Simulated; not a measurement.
# Se6NaVPb2P, PBE: a self-consistent calculation at fixed positions

Program: an electronic-structure code (development build), plane waves with its own PAW datasets. The cell is a crystal's, with a point defect. It was generated, and needn't be a real material.

## Input

Lengths are in Å, energies in eV and positions fractional. Keys for the starting density, mixing and convergence are left out.

```yaml
crystal:
  lattice:
    - [0.000768, 4.854224, 4.851441]
    - [4.867497, 0.000557, 4.851652]
    - [4.878385, 4.865323, -0.010331]
  atoms:
    - { symbol: Se, position: [0.777772, 0.228741, 0.225953] }
    - { symbol: Se, position: [0.21543, 0.776468, 0.242777] }
    - { symbol: Se, position: [0.215261, 0.77337, 0.774789] }
    - { symbol: Se, position: [0.801912, 0.247765, 0.748881] }
    - { symbol: Se, position: [0.231556, 0.237688, 0.755589] }
    - { symbol: Se, position: [0.775787, 0.74264, 0.234508] }
    - { symbol: Na, position: [0.490282, 0.499174, 0.499635] }
    - { symbol: V, position: [0.995303, 0.008909, 0.981767] }
    - { symbol: Pb, position: [0.246658, 0.253003, 0.23222] }
    - { symbol: Pb, position: [0.750609, 0.745026, 0.748814] }
    - { symbol: P, position: [0.997387, 0.040856, 0.547568] }
kpoints:
  mp_grid: { grid: [3, 3, 3], shift: [0.0, 0.0, 0.0] }
magnetization:
  spin_polarized: false
scf:
  occupations: { method: fermi_dirac, width: 0.0298 }
  lower_state_search: "off"
hamiltonian:
  pseudopotentials: { kind: paw }
  xc: pbe
total_charge: 1
basis:
  ecutwfc: 420
```

## Result

- Free energy: -61789.9448 eV per cell, -5617.2677 eV per atom (its zero depends on the PAW datasets)
- Energy extrapolated to zero smearing: -61789.9348 eV per cell
- Valence electrons: 150
- k-points at the start of the run: 14
- Spin: not polarised

Electrons near each atom are the smooth valence density's integral over a sphere (radii in Å: Se 1.40, Na 1.40, V 1.40, Pb 1.40, P 1.39). The spheres may overlap, only waves up to 11 Å⁻¹ are summed, and the values aren't ionic charges.

| Atom | Electrons |
|---|---|
| Se 1 | 15.06 |
| Se 2 | 14.99 |
| Se 3 | 15.38 |
| Se 4 | 15.67 |
| Se 5 | 15.03 |
| Se 6 | 14.94 |
| Na 7 | 8.70 |
| V 8 | 13.53 |
| Pb 9 | 11.96 |
| Pb 10 | 11.78 |
| P 11 | 5.47 |

Long-wave Fourier components of the smooth valence density, as its integral over the cell times exp(-iG·r), in electrons:

| h k l | d, Å | Re | Im |
|---|---|---|---|
| 0 0 1 | 5.628 | 7.49 | 2.32 |
| 1 1 1 | 5.612 | 9.89 | 1.78 |
| 0 1 0 | 5.611 | 13.1 | -1.79 |
| 1 0 0 | 5.611 | 24.1 | -0.53 |
| 0 1 1 | 4.872 | 22.7 | 2.46 |
| 1 0 1 | 4.859 | 22.4 | 3.03 |
| 1 1 0 | 4.857 | 27.3 | -4.93 |
| 1 1 2 | 3.445 | 11.8 | 6.82 |
| 1 0 -1 | 3.443 | 8.33 | -3.11 |
| 0 1 -1 | 3.439 | 7.32 | -1.06 |
| 1 -1 0 | 3.437 | 14.2 | -1.27 |
| 1 2 1 | 3.436 | 8.26 | -3.63 |
| 2 1 1 | 3.432 | 10.6 | 7.58 |
| 0 1 2 | 2.941 | -6.37 | 0.46 |

This state isn't known to be the ground state.
